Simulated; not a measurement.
# F8Cd2Na2, r2SCAN: a self-consistent calculation at fixed positions

Program: an electronic-structure code (development build), plane waves with its own PAW datasets. The cell is a known structure type with other elements put in, then strained and with its atoms displaced. It was generated, and needn't be a real material.

## Input

Lengths are in Å, energies in eV and positions fractional. Keys for the starting density, mixing and convergence are left out.

```yaml
crystal:
  lattice:
    - [0.070623, 5.707758, -0.017837]
    - [5.785836, 0.070623, 0.016508]
    - [2.912496, 2.906191, -5.518192]
  atoms:
    - { symbol: F, position: [0.805231, 0.303729, 0.761024] }
    - { symbol: F, position: [0.306614, 0.440047, 0.748673] }
    - { symbol: F, position: [0.453335, 0.946237, 0.748384] }
    - { symbol: F, position: [0.953438, 0.786721, 0.751338] }
    - { symbol: F, position: [0.694465, 0.538995, 0.259562] }
    - { symbol: F, position: [0.207755, 0.71089, 0.245639] }
    - { symbol: F, position: [0.024871, 0.196474, 0.252516] }
    - { symbol: F, position: [0.546154, 0.032021, 0.250114] }
    - { symbol: Cd, position: [0.50308, 0.99455, 0.008972] }
    - { symbol: Cd, position: [0.997134, 0.516301, 0.999395] }
    - { symbol: Na, position: [0.261086, 0.244433, 0.489383] }
    - { symbol: Na, position: [0.760765, 0.764278, 0.488368] }
kpoints:
  mp_grid: { grid: [4, 4, 3], shift: [0.5, 0.0, 0.0] }
magnetization:
  spin_polarized: false
scf:
  occupations: { method: fermi_dirac }
  lower_state_search: "off"
hamiltonian:
  pseudopotentials: { kind: paw }
  xc: r2scan
basis:
  ecutwfc: 500
```

## Result

- Free energy: -25993.0756 eV per cell, -2166.0896 eV per atom (its zero depends on the PAW datasets)
- Energy extrapolated to zero smearing: -25992.9527 eV per cell
- Valence electrons: 114
- k-points at the start of the run: 24
- Spin: not polarised

Electrons near each atom are the smooth valence density's integral over a sphere (radii in Å: F 0.96, Cd 1.40, Na 1.40). The spheres may overlap, only waves up to 11 Å⁻¹ are summed, and the values aren't ionic charges.

| Atom | Electrons |
|---|---|
| F 1 | 6.66 |
| F 2 | 6.65 |
| F 3 | 6.66 |
| F 4 | 6.73 |
| F 5 | 6.70 |
| F 6 | 6.71 |
| F 7 | 6.69 |
| F 8 | 6.73 |
| Cd 9 | 19.18 |
| Cd 10 | 19.21 |
| Na 11 | 8.17 |
| Na 12 | 8.20 |

Long-wave Fourier components of the smooth valence density, as its integral over the cell times exp(-iG·r), in electrons:

| h k l | d, Å | Re | Im |
|---|---|---|---|
| 0 0 1 | 5.517 | 18.6 | -1.96 |
| 0 1 0 | 5.136 | 1.10 | 2.65 |
| 0 1 1 | 5.111 | -0.20 | -0.19 |
| 1 0 1 | 5.082 | 1.18 | 1.84 |
| 1 0 0 | 5.056 | -0.41 | 1.33 |
| 1 1 1 | 4.113 | -27.2 | -0.62 |
| 1 -1 0 | 4.013 | -27.4 | -1.27 |
| 1 1 2 | 3.298 | -41.2 | 3.72 |
| 1 1 0 | 3.297 | -40.9 | 0.87 |
| 1 -1 1 | 3.259 | -41.2 | 0.31 |
| 1 -1 -1 | 3.232 | -43.2 | -0.80 |
| 0 1 -1 | 3.112 | -1.14 | 3.65 |
| 1 0 2 | 3.101 | -1.42 | 1.96 |
| 0 1 2 | 3.096 | 1.61 | -0.84 |

This state isn't known to be the ground state.
